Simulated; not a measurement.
# LuV, PBE: a self-consistent calculation at fixed positions

Program: an electronic-structure code (development build), plane waves with its own PAW datasets. The cell is a known structure type with other elements put in, at an estimated volume. It was generated, and needn't be a real material.

## Input

Lengths are in Å, energies in eV and positions fractional. Keys for the starting density, mixing and convergence are left out.

```yaml
crystal:
  lattice:
    - [3.437893, 0.0, 0.0]
    - [0.0, 3.437893, 0.0]
    - [0.0, 0.0, 3.437893]
  atoms:
    - { symbol: Lu, position: [0.0, 0.0, 0.0] }
    - { symbol: V, position: [0.5, 0.5, 0.5] }
kpoints:
  mp_grid: { grid: [5, 5, 5], shift: [0.0, 0.0, 0.0] }
magnetization:
  spin_polarized: false
scf:
  occupations: { method: cold, width: 0.0859 }
  lower_state_search: "off"
hamiltonian:
  pseudopotentials: { kind: paw }
  xc: pbe
basis:
  ecutwfc: 420
```

## Result

- Free energy: -17643.5912 eV per cell, -8821.7956 eV per atom (its zero depends on the PAW datasets)
- Energy extrapolated to zero smearing: -17643.5866 eV per cell
- Valence electrons: 38
- k-points at the start of the run: 10
- Spin: not polarised

Electrons near each atom are the smooth valence density's integral over a sphere (radii in Å: Lu 1.40, V 1.40). The spheres may overlap, only waves up to 11 Å⁻¹ are summed, and the values aren't ionic charges.

| Atom | Electrons |
|---|---|
| Lu 1 | 23.09 |
| V 2 | 11.99 |

Long-wave Fourier components of the smooth valence density, as its integral over the cell times exp(-iG·r), in electrons:

| h k l | d, Å | Re | Im |
|---|---|---|---|
| 0 0 1 | 3.438 | 9.40 | 0.00 |
| 0 1 0 | 3.438 | 9.40 | 0.00 |
| 1 0 0 | 3.438 | 9.40 | 0.00 |
| 0 1 1 | 2.431 | 21.9 | 0.00 |
| 0 1 -1 | 2.431 | 21.9 | 0.00 |
| 1 0 1 | 2.431 | 21.9 | 0.00 |
| 1 0 -1 | 2.431 | 21.9 | 0.00 |
| 1 1 0 | 2.431 | 21.9 | 0.00 |
| 1 -1 0 | 2.431 | 21.9 | 0.00 |
| 1 1 1 | 1.985 | 6.84 | 0.00 |
| 1 1 -1 | 1.985 | 6.84 | 0.00 |
| 1 -1 1 | 1.985 | 6.84 | 0.00 |
| 1 -1 -1 | 1.985 | 6.84 | 0.00 |
| 0 0 2 | 1.719 | 15.3 | 0.00 |

This state isn't known to be the ground state.
